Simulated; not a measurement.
# Cs2Ni2Se6, r2SCAN +U: a self-consistent calculation at fixed positions

Program: an electronic-structure code (development build), plane waves with its own PAW datasets. The cell is a known structure type with other elements put in, at an estimated volume. It was generated, and needn't be a real material.

## Input

Lengths are in Å, energies in eV and positions fractional. Keys for the starting density, mixing and convergence are left out.

```yaml
crystal:
  lattice:
    - [7.220869, 0.0, 0.0]
    - [-3.610434, 6.253458, 0.0]
    - [0.0, 0.0, 5.985336]
  atoms:
    - { symbol: Cs, position: [0.3333, 0.6667, 0.75] }
    - { symbol: Cs, position: [0.6666, 0.3333, 0.25] }
    - { symbol: Ni, position: [0.0, 0.0, 0.0] }
    - { symbol: Ni, position: [0.0, 0.0, 0.5] }
    - { symbol: Se, position: [0.15346, 0.30692, 0.25] }
    - { symbol: Se, position: [0.84654, 0.15346, 0.75] }
    - { symbol: Se, position: [0.69308, 0.84654, 0.25] }
    - { symbol: Se, position: [0.84654, 0.69308, 0.75] }
    - { symbol: Se, position: [0.15346, 0.84654, 0.25] }
    - { symbol: Se, position: [0.30692, 0.15346, 0.75] }
kpoints:
  mp_grid: { grid: [3, 3, 3], shift: [0.0, 0.0, 0.0] }
magnetization:
  spin_polarized: false
scf:
  occupations: { method: fermi_dirac }
  lower_state_search: "off"
hamiltonian:
  pseudopotentials: { kind: paw }
  xc: r2scan
  hubbard:
    projectors: all-electron-ortho-atomic
    sites: [{ species: Ni, l: d, u_eff: 5.42 }]
basis:
  ecutwfc: 500
```

## Result

- Free energy: -55931.2762 eV per cell, -5593.1276 eV per atom (its zero depends on the PAW datasets)
- Energy extrapolated to zero smearing: -55931.1664 eV per cell
- Valence electrons: 150
- k-points at the start of the run: 8
- Spin: not polarised

Electrons near each atom are the smooth valence density's integral over a sphere (radii in Å: Cs 1.40, Ni 1.38, Se 1.40). The spheres may overlap, only waves up to 11 Å⁻¹ are summed, and the values aren't ionic charges.

| Atom | Electrons |
|---|---|
| Cs 1 | 6.74 |
| Cs 2 | 6.74 |
| Ni 3 | 17.85 |
| Ni 4 | 17.85 |
| Se 5 | 14.89 |
| Se 6 | 14.89 |
| Se 7 | 14.89 |
| Se 8 | 14.89 |
| Se 9 | 14.89 |
| Se 10 | 14.89 |

Eigenvalues of the Hubbard occupation matrices (for one spin):

- Ni 3 3d: 0.69 0.69 0.99 0.99 0.99
- Ni 4 3d: 0.69 0.69 0.99 0.99 0.99

Long-wave Fourier components of the smooth valence density, as its integral over the cell times exp(-iG·r), in electrons:

| h k l | d, Å | Re | Im |
|---|---|---|---|
| 0 1 0 | 6.253 | 49.5 | 0.00 |
| 1 0 0 | 6.253 | 49.5 | 0.00 |
| 1 -1 0 | 6.253 | 49.5 | 0.00 |
| 0 1 1 | 4.324 | 9.59 | 0.00 |
| 0 1 -1 | 4.324 | -9.59 | 0.00 |
| 1 0 1 | 4.324 | -9.59 | 0.00 |
| 1 0 -1 | 4.324 | 9.59 | 0.00 |
| 1 -1 1 | 4.324 | 9.59 | 0.00 |
| 1 -1 -1 | 4.324 | -9.59 | 0.00 |
| 1 1 0 | 3.610 | 14.5 | 0.00 |
| 1 -2 0 | 3.610 | 14.5 | 0.00 |
| 2 -1 0 | 3.610 | 14.5 | 0.01 |
| 0 2 0 | 3.127 | -7.87 | 0.00 |
| 2 0 0 | 3.127 | -7.87 | 0.00 |

This state isn't known to be the ground state.
